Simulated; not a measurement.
# Hg6Si2O7Sb, r2SCAN: a self-consistent calculation at fixed positions

Program: an electronic-structure code (development build), plane waves with its own PAW datasets. The cell is a crystal's, with a point defect. It was generated, and needn't be a real material.

## Input

Lengths are in Å, energies in eV and positions fractional. Keys for the starting density, mixing and convergence are left out.

```yaml
crystal:
  lattice:
    - [6.058767, 4.002692, 0.097826]
    - [5.930358, -3.806099, -0.042556]
    - [2.236081, -0.064658, -5.702384]
  atoms:
    - { symbol: Hg, position: [0.117574, 0.111211, 0.940927] }
    - { symbol: Hg, position: [0.909599, 0.877622, 0.065785] }
    - { symbol: Hg, position: [0.340584, 0.877711, 0.407797] }
    - { symbol: Hg, position: [0.160123, 0.612152, 0.571242] }
    - { symbol: Hg, position: [0.659616, 0.145866, 0.55254] }
    - { symbol: Hg, position: [0.882084, 0.345698, 0.403181] }
    - { symbol: Si, position: [0.644387, 0.644448, 0.90957] }
    - { symbol: Si, position: [0.342504, 0.36924, 0.121516] }
    - { symbol: O, position: [0.294248, 0.335684, 0.887148] }
    - { symbol: O, position: [0.704358, 0.705169, 0.108708] }
    - { symbol: O, position: [0.479705, 0.125168, 0.241313] }
    - { symbol: O, position: [0.85611, 0.53311, 0.707068] }
    - { symbol: O, position: [0.503483, 0.849737, 0.757144] }
    - { symbol: O, position: [0.138727, 0.473065, 0.265345] }
    - { symbol: O, position: [0.52209, 0.482588, 0.015518] }
    - { symbol: Sb, position: [0.977545, 0.511665, 0.0053] }
kpoints:
  mp_grid: { grid: [3, 3, 3], shift: [0.0, 0.0, 0.5] }
magnetization:
  spin_polarized: false
scf:
  occupations: { method: fermi_dirac, width: 0.0165 }
  lower_state_search: "off"
hamiltonian:
  pseudopotentials: { kind: paw }
  xc: r2scan
basis:
  ecutwfc: 500
```

## Result

- Free energy: -94716.4222 eV per cell, -5919.7764 eV per atom (its zero depends on the PAW datasets)
- Energy extrapolated to zero smearing: -94716.4190 eV per cell
- Valence electrons: 185
- k-points at the start of the run: 14
- Spin: not polarised

Electrons near each atom are the smooth valence density's integral over a sphere (radii in Å: Hg 1.40, Si 1.40, O 0.95, Sb 1.40). The spheres may overlap, only waves up to 11 Å⁻¹ are summed, and the values aren't ionic charges.

| Atom | Electrons |
|---|---|
| Hg 1 | 18.69 |
| Hg 2 | 18.78 |
| Hg 3 | 18.59 |
| Hg 4 | 18.72 |
| Hg 5 | 18.62 |
| Hg 6 | 18.95 |
| Si 7 | 7.38 |
| Si 8 | 7.44 |
| O 9 | 5.85 |
| O 10 | 5.95 |
| O 11 | 5.77 |
| O 12 | 5.75 |
| O 13 | 5.79 |
| O 14 | 6.01 |
| O 15 | 6.00 |
| Sb 16 | 14.08 |

Long-wave Fourier components of the smooth valence density, as its integral over the cell times exp(-iG·r), in electrons:

| h k l | d, Å | Re | Im |
|---|---|---|---|
| 1 0 0 | 6.532 | 28.2 | -3.44 |
| 0 1 0 | 6.270 | -3.92 | -2.07 |
| 0 0 1 | 5.710 | 0.70 | -8.23 |
| 1 1 0 | 5.587 | -12.2 | -1.99 |
| 1 1 1 | 4.997 | -24.3 | -2.48 |
| 0 1 1 | 4.812 | 2.03 | 2.04 |
| 1 0 1 | 4.747 | 25.2 | -0.90 |
| 1 0 -1 | 3.958 | 16.8 | 3.58 |
| 1 -1 0 | 3.901 | -31.8 | 0.13 |
| 0 1 -1 | 3.806 | 1.38 | 8.28 |
| 2 1 1 | 3.455 | -9.31 | 2.19 |
| 1 1 -1 | 3.422 | -11.1 | -2.70 |
| 2 1 0 | 3.420 | -11.8 | -0.11 |
| 1 2 1 | 3.398 | 8.20 | 6.90 |

This state isn't known to be the ground state.
